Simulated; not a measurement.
# Sr2H2Br2, PBE: a self-consistent calculation at fixed positions

Program: an electronic-structure code (development build), plane waves with its own PAW datasets. The cell is strained, with displaced atoms. It was generated, and needn't be a real material.

## Input

Lengths are in Å, energies in eV and positions fractional. Keys for the starting density, mixing and convergence are left out.

```yaml
crystal:
  lattice:
    - [4.197278, -0.014239, -0.00718]
    - [-0.014239, 4.178154, -0.001673]
    - [-0.012305, -0.002867, 7.168938]
  atoms:
    - { symbol: Sr, position: [0.999869, 0.507731, 0.152736] }
    - { symbol: Sr, position: [0.502488, 0.998704, 0.84743] }
    - { symbol: H, position: [0.001508, 0.996237, 0.997696] }
    - { symbol: H, position: [0.508983, 0.508875, 0.995027] }
    - { symbol: Br, position: [0.996936, 0.483145, 0.677687] }
    - { symbol: Br, position: [0.504382, 0.991686, 0.319427] }
kpoints:
  mp_grid: { grid: [4, 4, 3], shift: [0.5, 0.5, 0.0] }
magnetization:
  spin_polarized: false
scf:
  occupations: { method: fermi_dirac, width: 0.0866 }
  lower_state_search: "off"
hamiltonian:
  pseudopotentials: { kind: paw }
  xc: pbe
basis:
  ecutwfc: 420
```

## Result

- Free energy: -12694.5651 eV per cell, -2115.7608 eV per atom (its zero depends on the PAW datasets)
- Energy extrapolated to zero smearing: -12694.5651 eV per cell
- Valence electrons: 36
- k-points at the start of the run: 24
- Spin: not polarised

Electrons near each atom are the smooth valence density's integral over a sphere (radii in Å: Sr 1.40, H 0.66, Br 1.40). The spheres may overlap, only waves up to 11 Å⁻¹ are summed, and the values aren't ionic charges.

| Atom | Electrons |
|---|---|
| Sr 1 | 8.07 |
| Sr 2 | 8.08 |
| H 3 | 0.70 |
| H 4 | 0.70 |
| Br 5 | 6.13 |
| Br 6 | 6.13 |

Long-wave Fourier components of the smooth valence density, as the integral over the cell of the density times exp(-iG·r), in electrons:

| h k l | d, Å | Re | Im |
|---|---|---|---|
| 0 0 1 | 7.169 | 6.45 | 0.00 |
| 1 0 0 | 4.197 | 0.00 | 0.36 |
| 0 1 0 | 4.178 | 0.03 | 0.19 |
| 1 0 -1 | 3.627 | -0.03 | 2.23 |
| 1 0 1 | 3.617 | -0.11 | -2.19 |
| 0 1 -1 | 3.611 | -0.68 | -1.85 |
| 0 1 1 | 3.608 | 0.82 | 2.56 |
| 0 0 2 | 3.584 | -6.74 | 0.00 |
| 1 -1 0 | 2.971 | -13.1 | 0.33 |
| 1 1 0 | 2.951 | -13.0 | -0.25 |
| 1 -1 -1 | 2.747 | -0.93 | -0.31 |
| 1 -1 1 | 2.743 | -1.44 | -0.20 |
| 1 1 -1 | 2.732 | -1.54 | 0.14 |
| 1 0 -2 | 2.730 | 0.14 | 11.4 |

This state isn't known to be the ground state.
